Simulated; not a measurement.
# Cu2P4Ho2, PBE +U: a self-consistent calculation at fixed positions

Program: an electronic-structure code (development build), plane waves with its own PAW datasets. The cell is strained, with displaced atoms. It was generated, and needn't be a real material.

## Input

Lengths are in Å, energies in eV and positions fractional. Keys for the starting density, mixing and convergence are left out.

```yaml
crystal:
  lattice:
    - [2.643111, 2.61968, -0.008935]
    - [2.593582, -2.57045, -0.077255]
    - [0.157654, -0.124212, -9.572405]
  atoms:
    - { symbol: Cu, position: [0.266263, 0.248308, 0.510814], spin: 1.0 }
    - { symbol: Cu, position: [0.831518, 0.769586, 0.494406], spin: 1.0 }
    - { symbol: P, position: [0.285963, 0.233568, 0.991644] }
    - { symbol: P, position: [0.771351, 0.715894, 0.999991] }
    - { symbol: Ho, position: [0.251145, 0.766574, 0.782099], spin: -4.0 }
    - { symbol: Ho, position: [0.741419, 0.273214, 0.264943], spin: -4.0 }
    - { symbol: P, position: [0.25493, 0.76426, 0.337403] }
    - { symbol: P, position: [0.759939, 0.254543, 0.670514] }
kpoints:
  mp_grid: { grid: [5, 5, 2], shift: [0.0, 0.5, 0.5] }
magnetization:
  spin_polarized: true
scf:
  occupations: { method: fermi_dirac }
hamiltonian:
  pseudopotentials: { kind: paw }
  xc: pbe
  hubbard:
    projectors: all-electron-ortho-atomic
    sites:
      - { species: Cu, l: d, u_eff: 5.46 }
      - { species: Ho, l: f, u_eff: 4.72 }
basis:
  ecutwfc: 420
```

## Result

- Free energy: -38915.0754 eV per cell, -4864.3844 eV per atom (its zero depends on the PAW datasets)
- Energy extrapolated to zero smearing: -38915.0533 eV per cell
- Valence electrons: 100
- k-points at the start of the run: 25
- Spin: collinear
- Total spin moment of the cell: about -7.9 μB

Electrons near each atom are the smooth valence density's integral over a sphere (radii in Å: Cu 1.40, P 1.39, Ho 1.40). The spheres may overlap, only waves up to 11 Å⁻¹ are summed, and the values aren't ionic charges. The spin moments are the program's own, from other spheres that don't overlap.

| Atom | Electrons | Spin moment, μB |
|---|---|---|
| Cu 1 | 18.96 | 0.01 |
| Cu 2 | 19.03 | 0.01 |
| P 3 | 4.52 | 0.01 |
| P 4 | 4.48 | 0.01 |
| Ho 5 | 19.01 | -3.98 |
| Ho 6 | 18.95 | -3.97 |
| P 7 | 5.00 | 0.02 |
| P 8 | 4.76 | 0.02 |

Long-wave Fourier components of the smooth valence density, as its integral over the cell times exp(-iG·r), in electrons:

| h k l | d, Å | Re | Im |
|---|---|---|---|
| 0 0 1 | 9.566 | -30.2 | 0.65 |
| 0 0 2 | 4.783 | 4.35 | 9.35 |
| 1 0 0 | 3.721 | 5.09 | -2.00 |
| 0 1 0 | 3.649 | 1.37 | -0.05 |
| 1 0 1 | 3.473 | 20.3 | -1.83 |
| 1 0 -1 | 3.463 | -32.7 | -2.82 |
| 0 1 1 | 3.458 | -24.8 | 7.63 |
| 0 1 -1 | 3.363 | 20.8 | 0.90 |
| 0 0 3 | 3.189 | -25.7 | 3.38 |
| 0 1 2 | 2.962 | -6.25 | 1.36 |
| 1 0 2 | 2.944 | 9.30 | -2.27 |
| 1 0 -2 | 2.930 | 3.20 | -2.96 |
| 0 1 -2 | 2.844 | 10.4 | 0.36 |
| 1 1 0 | 2.617 | -0.60 | 6.70 |

This state isn't known to be the ground state. An open f shell has many self-consistent states, and a run often ends in a higher one.
